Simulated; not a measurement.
# Ti2O4, HSE06: a self-consistent calculation at fixed positions

Program: an electronic-structure code (development build), plane waves with its own PAW datasets. The cell is strained, with displaced atoms. It was generated, and needn't be a real material.

## Input

Lengths are in Å, energies in eV and positions fractional. Keys for the starting density, mixing and convergence are left out.

```yaml
crystal:
  lattice:
    - [-1.89548892, 1.89248509, 4.80383257]
    - [1.89250966, -1.88582215, 4.80000003]
    - [1.92791715, 1.91825038, -4.80118421]
  atoms:
    - { symbol: Ti, position: [0.00045595, 0.00465652, 0.01974216] }
    - { symbol: Ti, position: [0.75448202, 0.24989693, 0.50949535] }
    - { symbol: O, position: [0.16980919, 0.18299096, 0.00290059] }
    - { symbol: O, position: [0.93097595, 0.41684124, 0.49686718] }
    - { symbol: O, position: [0.57877682, 0.08079023, 0.50806075] }
    - { symbol: O, position: [0.82818889, 0.82574478, 0.01444551] }
kpoints:
  mp_grid: { grid: [3, 3, 4], shift: [0, 0, 0] }
magnetization:
  spin_polarized: false
scf:
  occupations: { method: fermi_dirac }
hamiltonian:
  pseudopotentials: { kind: paw }
  xc: hse06
basis:
  ecutwfc: 420
```

## Result

The hybrid ran on the mesh above. Its free energy and density were then corrected to a 5×5×7 mesh, by adding the change that a PBE run showed between the two meshes.

- Free energy: -7271.4617 eV per cell, -1211.9103 eV per atom (its zero depends on the PAW datasets)
- Valence electrons: 48
- k-points at the start of the run: 19
- Spin: not polarised

Electrons near each atom are the smooth valence density's integral over a sphere (radii in Å: Ti 1.40, O 0.95). The spheres may overlap, only waves up to 11 Å⁻¹ are summed, and the values aren't ionic charges.

| Atom | Electrons |
|---|---|
| Ti 1 | 12.76 |
| Ti 2 | 12.97 |
| O 3 | 5.90 |
| O 4 | 5.94 |
| O 5 | 5.96 |
| O 6 | 5.97 |

Long-wave Fourier components of the smooth valence density, as its integral over the cell times exp(-iG·r), in electrons:

| h k l | d, Å | Re | Im |
|---|---|---|---|
| 1 1 -1 | 4.802 | -0.35 | 0.26 |
| 1 0 -1 | 3.550 | 12.5 | -10.9 |
| 0 1 0 | 3.549 | 12.3 | -13.2 |
| 1 0 0 | 3.543 | 13.1 | 12.4 |
| 0 1 -1 | 3.540 | 11.3 | 13.4 |
| 0 0 1 | 2.721 | -0.06 | -0.76 |
| 1 -1 0 | 2.675 | 0.00 | 0.96 |
| 2 1 -2 | 2.454 | -2.39 | -1.19 |
| 1 2 -1 | 2.453 | -1.91 | -1.50 |
| 2 1 -1 | 2.453 | -1.49 | 2.02 |
| 1 2 -2 | 2.449 | -1.30 | 2.49 |
| 2 2 -2 | 2.401 | 7.14 | 1.34 |
| 1 1 0 | 2.368 | 3.00 | -0.16 |
| 1 1 -2 | 2.367 | 1.99 | 1.33 |

This state isn't known to be the ground state.
